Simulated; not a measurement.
# P2CaNi2, a composed functional: a self-consistent calculation at fixed positions

Program: an electronic-structure code (development build), plane waves with its own PAW datasets. The cell is disordered. It was generated, and needn't be a real material.

## Input

Lengths are in Å, energies in eV and positions fractional. Keys for the starting density, mixing and convergence are left out.

```yaml
crystal:
  lattice:
    - [4.954373, 0.170439, -0.099628]
    - [-0.566264, 4.479885, 0.773587]
    - [-0.432084, 0.598024, 4.135394]
  atoms:
    - { symbol: P, position: [0.094187, 0.447232, 0.381155] }
    - { symbol: P, position: [0.313941, 0.786132, 0.662127] }
    - { symbol: Ca, position: [0.685444, 0.929009, 0.176317] }
    - { symbol: Ni, position: [0.200723, 0.1956, 0.980372] }
    - { symbol: Ni, position: [0.838368, 0.556382, 0.82202] }
kpoints:
  mp_grid: { grid: [4, 4, 5], shift: [0.5, 0.0, 0.0] }
magnetization:
  spin_polarized: false
scf:
  occupations: { method: methfessel_paxton, width: 0.1741 }
  lower_state_search: "off"
hamiltonian:
  pseudopotentials: { kind: paw }
  xc: { exchange: { slater: 0.53, b88: 0.47 }, correlation: pbe }
basis:
  ecutwfc: 420
```

## Result

- Free energy: -14835.3959 eV per cell, -2967.0792 eV per atom (its zero depends on the PAW datasets)
- Energy extrapolated to zero smearing: -14835.3972 eV per cell
- Valence electrons: 56
- k-points at the start of the run: 40
- Spin: not polarised

Electrons near each atom are the smooth valence density's integral over a sphere (radii in Å: P 1.39, Ca 1.40, Ni 1.38). The spheres may overlap, only waves up to 11 Å⁻¹ are summed, and the values aren't ionic charges.

| Atom | Electrons |
|---|---|
| P 1 | 4.46 |
| P 2 | 4.37 |
| Ca 3 | 8.61 |
| Ni 4 | 17.54 |
| Ni 5 | 17.54 |

Long-wave Fourier components of the smooth valence density, as its integral over the cell times exp(-iG·r), in electrons:

| h k l | d, Å | Re | Im |
|---|---|---|---|
| 1 0 0 | 4.915 | 11.8 | 0.45 |
| 0 1 0 | 4.336 | -5.06 | -4.21 |
| 0 0 1 | 3.965 | 21.3 | 9.86 |
| 0 1 1 | 3.521 | -0.06 | -25.7 |
| 1 -1 0 | 3.352 | 8.30 | -6.31 |
| 1 0 -1 | 3.237 | 9.12 | -11.4 |
| 1 1 0 | 3.160 | -26.8 | -13.8 |
| 1 -1 -1 | 3.058 | -3.69 | -3.21 |
| 1 0 1 | 2.954 | 2.09 | 3.42 |
| 1 1 1 | 2.700 | -3.97 | -14.7 |
| 0 1 -1 | 2.557 | 3.29 | 3.82 |
| 2 0 0 | 2.458 | -18.7 | 0.39 |
| 1 1 -1 | 2.292 | -24.7 | -3.21 |
| 1 -1 1 | 2.245 | 25.1 | -4.86 |

This state isn't known to be the ground state.
